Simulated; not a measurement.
# Sb2Te4Sn, r2SCAN: a self-consistent calculation at fixed positions

Program: an electronic-structure code (development build), plane waves with its own PAW datasets. The cell matches entry 1541874 of the Crystallography Open Database, at 0.995 times its volume per atom.

## Input

Lengths are in Å, energies in eV and positions fractional. Keys for the starting density, mixing and convergence are left out.

```yaml
crystal:
  lattice:
    - [4.302615, 0.0, 0.0]
    - [-2.151308, 3.726175, 0.0]
    - [-2.151308, 1.242058, 13.876184]
  atoms:
    - { symbol: Sb, position: [0.432, 0.568, 0.296] }
    - { symbol: Sb, position: [0.568, 0.432, 0.704] }
    - { symbol: Te, position: [0.146, 0.854, 0.438] }
    - { symbol: Te, position: [0.854, 0.146, 0.562] }
    - { symbol: Sn, position: [0.0, 0.0, 0.0] }
    - { symbol: Te, position: [0.284, 0.716, 0.852] }
    - { symbol: Te, position: [0.716, 0.284, 0.148] }
kpoints:
  mp_grid: { grid: [5, 5, 2], shift: [0.0, 0.0, 0.5] }
magnetization:
  spin_polarized: false
scf:
  occupations: { method: fermi_dirac }
  lower_state_search: "off"
hamiltonian:
  pseudopotentials: { kind: paw }
  xc: r2scan
basis:
  ecutwfc: 500
```

## Result

- Free energy: -47016.2118 eV per cell, -6716.6017 eV per atom (its zero depends on the PAW datasets)
- Energy extrapolated to zero smearing: -47016.1839 eV per cell
- Valence electrons: 108
- k-points at the start of the run: 15
- Spin: not polarised

Electrons near each atom are the smooth valence density's integral over a sphere (radii in Å: Sb 1.40, Te 1.40, Sn 1.40). The spheres may overlap, only waves up to 11 Å⁻¹ are summed, and the values aren't ionic charges.

| Atom | Electrons |
|---|---|
| Sb 1 | 12.85 |
| Sb 2 | 12.85 |
| Te 3 | 14.05 |
| Te 4 | 14.05 |
| Sn 5 | 12.00 |
| Te 6 | 14.04 |
| Te 7 | 14.04 |

Long-wave Fourier components of the smooth valence density, as its integral over the cell times exp(-iG·r), in electrons:

| h k l | d, Å | Re | Im |
|---|---|---|---|
| 0 0 1 | 13.876 | -4.87 | 0.00 |
| 0 0 2 | 6.938 | 2.18 | 0.00 |
| 0 0 3 | 4.625 | -4.74 | 0.00 |
| 0 1 0 | 3.711 | -0.52 | 0.00 |
| 1 0 0 | 3.711 | -0.52 | 0.00 |
| 1 -1 -1 | 3.711 | -0.52 | 0.00 |
| 0 1 1 | 3.668 | -2.79 | 0.00 |
| 1 0 -1 | 3.668 | -2.79 | 0.00 |
| 1 -1 0 | 3.668 | -2.79 | 0.00 |
| 0 1 -1 | 3.508 | 2.04 | 0.00 |
| 1 0 1 | 3.508 | 2.04 | 0.00 |
| 1 -1 -2 | 3.508 | 2.04 | 0.00 |
| 0 0 4 | 3.469 | -0.59 | 0.00 |
| 0 1 2 | 3.401 | -1.51 | 0.00 |

This state isn't known to be the ground state.
